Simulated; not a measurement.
# Sr4O12Ti4, PBE +U: a self-consistent calculation at fixed positions

Program: an electronic-structure code (development build), plane waves with its own PAW datasets. The cell matches entry 2310687 of the Crystallography Open Database, at 0.994 times its volume per atom.

## Input

Lengths are in Å, energies in eV and positions fractional. Keys for the starting density, mixing and convergence are left out.

```yaml
crystal:
  lattice:
    - [-5.49898624, 5.49898624, 7.77900502]
    - [2.74949312, -2.74949312, 3.88950251]
    - [2.74949312, 2.74949312, -3.88950251]
  atoms:
    - { symbol: Sr, position: [0.375, 0.25, 0.5] }
    - { symbol: Sr, position: [0.875, 0.25, 0.5] }
    - { symbol: Sr, position: [0.125, 0.75, 0.5] }
    - { symbol: Sr, position: [0.625, 0.75, 0.5] }
    - { symbol: O, position: [0.125, 0.25, 0.0] }
    - { symbol: O, position: [0.625, 0.25, 0.0] }
    - { symbol: O, position: [0.375, 0.75, 0.0] }
    - { symbol: O, position: [0.875, 0.75, 0.0] }
    - { symbol: Ti, position: [0.0, 0.0, 0.0] }
    - { symbol: Ti, position: [0.5, 0.0, 0.0] }
    - { symbol: Ti, position: [0.25, 0.5, 0.0] }
    - { symbol: Ti, position: [0.75, 0.5, 0.0] }
    - { symbol: O, position: [0.37255, 0.2451, 0.9902] }
    - { symbol: O, position: [0.87255, 0.2451, 0.9902] }
    - { symbol: O, position: [0.12255, 0.2549, 0.5] }
    - { symbol: O, position: [0.62255, 0.2549, 0.5] }
    - { symbol: O, position: [0.12745, 0.7549, 0.0098] }
    - { symbol: O, position: [0.62745, 0.7549, 0.0098] }
    - { symbol: O, position: [0.37745, 0.7451, 0.5] }
    - { symbol: O, position: [0.87745, 0.7451, 0.5] }
kpoints:
  mp_grid: { grid: [2, 4, 5], shift: [0.0, 0.0, 0.5] }
magnetization:
  spin_polarized: true
scf:
  occupations: { method: fermi_dirac, width: 0.0246 }
hamiltonian:
  pseudopotentials: { kind: paw }
  xc: pbe
  hubbard: { projectors: atomic, sites: [{ species: Ti, l: d, u_eff: 6.28 }] }
basis:
  ecutwfc: 420
```

## Result

- Free energy: -30989.2979 eV per cell, -1549.4649 eV per atom (its zero depends on the PAW datasets)
- Energy extrapolated to zero smearing: -30989.2979 eV per cell
- Valence electrons: 160
- k-points at the start of the run: 22
- Spin: collinear, with every site's spin moment under 0.01 μB

Electrons near each atom are the smooth valence density's integral over a sphere (radii in Å: Sr 1.40, O 0.95, Ti 1.40). The spheres may overlap, only waves up to 11 Å⁻¹ are summed, and the values aren't ionic charges.

| Atom | Electrons |
|---|---|
| Sr 1 | 8.08 |
| Sr 2 | 8.08 |
| Sr 3 | 8.08 |
| Sr 4 | 8.08 |
| O 5 | 5.77 |
| O 6 | 5.77 |
| O 7 | 5.77 |
| O 8 | 5.77 |
| Ti 9 | 12.05 |
| Ti 10 | 12.05 |
| Ti 11 | 12.05 |
| Ti 12 | 12.05 |
| O 13 | 5.77 |
| O 14 | 5.77 |
| O 15 | 5.77 |
| O 16 | 5.77 |
| O 17 | 5.77 |
| O 18 | 5.77 |
| O 19 | 5.77 |
| O 20 | 5.77 |

Long-wave Fourier components of the smooth valence density, as its integral over the cell times exp(-iG·r), in electrons:

| h k l | d, Å | Re | Im |
|---|---|---|---|
| 2 1 -1 | 3.889 | 30.2 | 0.00 |
| 0 0 1 | 3.888 | 30.2 | 0.00 |
| 2 -1 0 | 3.888 | 30.2 | 0.00 |
| 0 2 -1 | 2.750 | 25.9 | 0.00 |
| 2 1 0 | 2.750 | 25.9 | 0.00 |
| 4 0 -1 | 2.750 | 25.9 | 0.00 |
| 2 1 -2 | 2.750 | 25.9 | 0.00 |
| 2 -1 -1 | 2.749 | 26.0 | 0.00 |
| 2 -1 1 | 2.749 | 26.0 | 0.00 |
| 0 1 1 | 2.345 | 1.83 | 0.00 |
| 0 1 -2 | 2.345 | -1.83 | 0.00 |
| 2 0 1 | 2.345 | -1.83 | 0.00 |
| 2 0 -2 | 2.345 | 1.83 | 0.00 |
| 2 -2 0 | 2.345 | -1.83 | 0.00 |

This state isn't known to be the ground state.
